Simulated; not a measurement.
# Ca3VO, HSE06: a self-consistent calculation at fixed positions

Program: an electronic-structure code (development build), plane waves with its own PAW datasets. The cell is a known structure type with other elements put in, then strained and with its atoms displaced. It was generated, and needn't be a real material.

## Input

Lengths are in Å, energies in eV and positions fractional. Keys for the starting density, mixing and convergence are left out.

```yaml
crystal:
  lattice:
    - [4.676059, -0.072035, 0.077236]
    - [-0.072035, 4.601229, -0.02562]
    - [0.077236, -0.02562, 4.675069]
  atoms:
    - { symbol: Ca, position: [0.983955, 0.509695, 0.507725] }
    - { symbol: Ca, position: [0.523606, 0.952274, 0.487197] }
    - { symbol: Ca, position: [0.499072, 0.512799, 0.03199] }
    - { symbol: V, position: [0.996713, 0.020332, 0.021017], spin: 2.0 }
    - { symbol: O, position: [0.489264, 0.512956, 0.493166] }
kpoints:
  mp_grid: { grid: [2, 2, 2], shift: [0, 0, 0] }
magnetization:
  spin_polarized: true
scf:
  occupations: { method: fermi_dirac }
hamiltonian:
  pseudopotentials: { kind: paw }
  xc: hse06
basis:
  ecutwfc: 420
```

## Result

The hybrid ran on the mesh above. Its free energy and density were then corrected to a 4×4×4 mesh, by adding the change that a PBE run showed between the two meshes.

- Free energy: -8932.1947 eV per cell, -1786.4389 eV per atom (its zero depends on the PAW datasets)
- Valence electrons: 49
- k-points at the start of the run: 8
- Spin: collinear
- Total spin moment of the cell: about 4.5 μB

Electrons near each atom are the smooth valence density's integral over a sphere (radii in Å: Ca 1.40, V 1.40, O 0.95). The spheres may overlap, only waves up to 11 Å⁻¹ are summed, and the values aren't ionic charges. The spin moments are the program's own, from other spheres that don't overlap.

| Atom | Electrons | Spin moment, μB |
|---|---|---|
| Ca 1 | 8.62 | 0.03 |
| Ca 2 | 8.80 | 0.02 |
| Ca 3 | 8.66 | 0.02 |
| V 4 | 11.87 | 3.18 |
| O 5 | 5.79 | 0.02 |

Long-wave Fourier components of the smooth valence density, as its integral over the cell times exp(-iG·r), in electrons:

| h k l | d, Å | Re | Im |
|---|---|---|---|
| 0 0 1 | 4.673 | -2.45 | -3.41 |
| 1 0 0 | 4.673 | -2.20 | 1.69 |
| 0 1 0 | 4.599 | -2.56 | 2.37 |
| 1 0 1 | 3.360 | 7.72 | 0.02 |
| 1 -1 0 | 3.329 | 8.15 | 4.24 |
| 0 1 -1 | 3.295 | 7.79 | -2.69 |
| 0 1 1 | 3.261 | 7.94 | -3.67 |
| 1 0 -1 | 3.251 | 7.54 | -1.98 |
| 1 1 0 | 3.228 | 7.56 | -2.58 |
| 1 -1 1 | 2.752 | 18.6 | -2.61 |
| 1 1 1 | 2.676 | 17.9 | -2.16 |
| 1 -1 -1 | 2.673 | 17.2 | 1.60 |
| 1 1 -1 | 2.637 | 18.2 | 1.91 |
| 0 0 2 | 2.337 | 23.4 | -2.92 |

This state isn't known to be the ground state. A hybrid can settle in a wrong state on a partly filled d or f shell, so these values are doubtful.
